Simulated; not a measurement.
# Rh2Ge2Au2, HSE06: a self-consistent calculation at fixed positions

Program: an electronic-structure code (development build), plane waves with its own PAW datasets. The cell is a known structure type with other elements put in, at an estimated volume. It was generated, and needn't be a real material.

## Input

Lengths are in Å, energies in eV and positions fractional. Keys for the starting density, mixing and convergence are left out.

```yaml
crystal:
  lattice:
    - [2.068961, 3.583545, 0.0]
    - [-2.068961, 3.583545, 0.0]
    - [0.0, 0.0, 6.575225]
  atoms:
    - { symbol: Rh, position: [0.0, 0.0, 0.0012], spin: 1.0 }
    - { symbol: Rh, position: [0.0, 0.0, 0.5012], spin: 1.0 }
    - { symbol: Ge, position: [0.3333, 0.3334, 0.298], spin: 0.0 }
    - { symbol: Ge, position: [0.6666, 0.6667, 0.798], spin: 0.0 }
    - { symbol: Au, position: [0.3333, 0.3334, 0.7], spin: 0.0 }
    - { symbol: Au, position: [0.6666, 0.6667, 0.2], spin: 0.0 }
kpoints:
  mp_grid: { grid: [3, 3, 2], shift: [0, 0, 0] }
magnetization:
  spin_polarized: true
scf:
  occupations: { method: fermi_dirac }
hamiltonian:
  pseudopotentials: { kind: paw }
  xc: hse06
basis:
  ecutwfc: 420
```

## Result

The hybrid ran on the mesh above. Its free energy and density were then corrected to a 5×5×3 mesh, by adding the change that a PBE run showed between the two meshes.

- Free energy: -47705.5958 eV per cell, -7950.9326 eV per atom (its zero depends on the PAW datasets)
- Valence electrons: 100
- k-points at the start of the run: 8
- Spin: collinear
- Total spin moment of the cell: about -0.1 μB

Electrons near each atom are the smooth valence density's integral over a sphere (radii in Å: Rh 1.40, Ge 1.40, Au 1.40). The spheres may overlap, only waves up to 11 Å⁻¹ are summed, and the values aren't ionic charges. The spin moments are the program's own, from other spheres that don't overlap.

| Atom | Electrons | Spin moment, μB |
|---|---|---|
| Rh 1 | 16.27 | -0.04 |
| Rh 2 | 16.27 | -0.04 |
| Ge 3 | 13.12 | 0.00 |
| Ge 4 | 13.12 | 0.00 |
| Au 5 | 18.20 | 0.00 |
| Au 6 | 18.20 | 0.00 |

Long-wave Fourier components of the smooth valence density, as its integral over the cell times exp(-iG·r), in electrons:

| h k l | d, Å | Re | Im |
|---|---|---|---|
| 0 1 0 | 3.583 | 0.57 | 0.01 |
| 1 0 0 | 3.583 | 0.57 | -0.01 |
| 1 1 0 | 3.583 | 0.58 | 0.00 |
| 0 0 2 | 3.288 | -13.8 | -3.68 |
| 0 1 1 | 3.147 | 3.76 | 11.6 |
| 0 1 -1 | 3.147 | -3.75 | 11.6 |
| 1 0 1 | 3.147 | 3.75 | 11.6 |
| 1 0 -1 | 3.147 | -3.76 | 11.6 |
| 1 1 1 | 3.147 | -3.76 | -11.6 |
| 1 1 -1 | 3.147 | 3.76 | -11.6 |
| 0 1 2 | 2.423 | 31.8 | 0.42 |
| 0 1 -2 | 2.423 | 31.8 | -0.43 |
| 1 0 2 | 2.423 | 31.8 | 0.43 |
| 1 0 -2 | 2.423 | 31.8 | -0.42 |

This state isn't known to be the ground state.
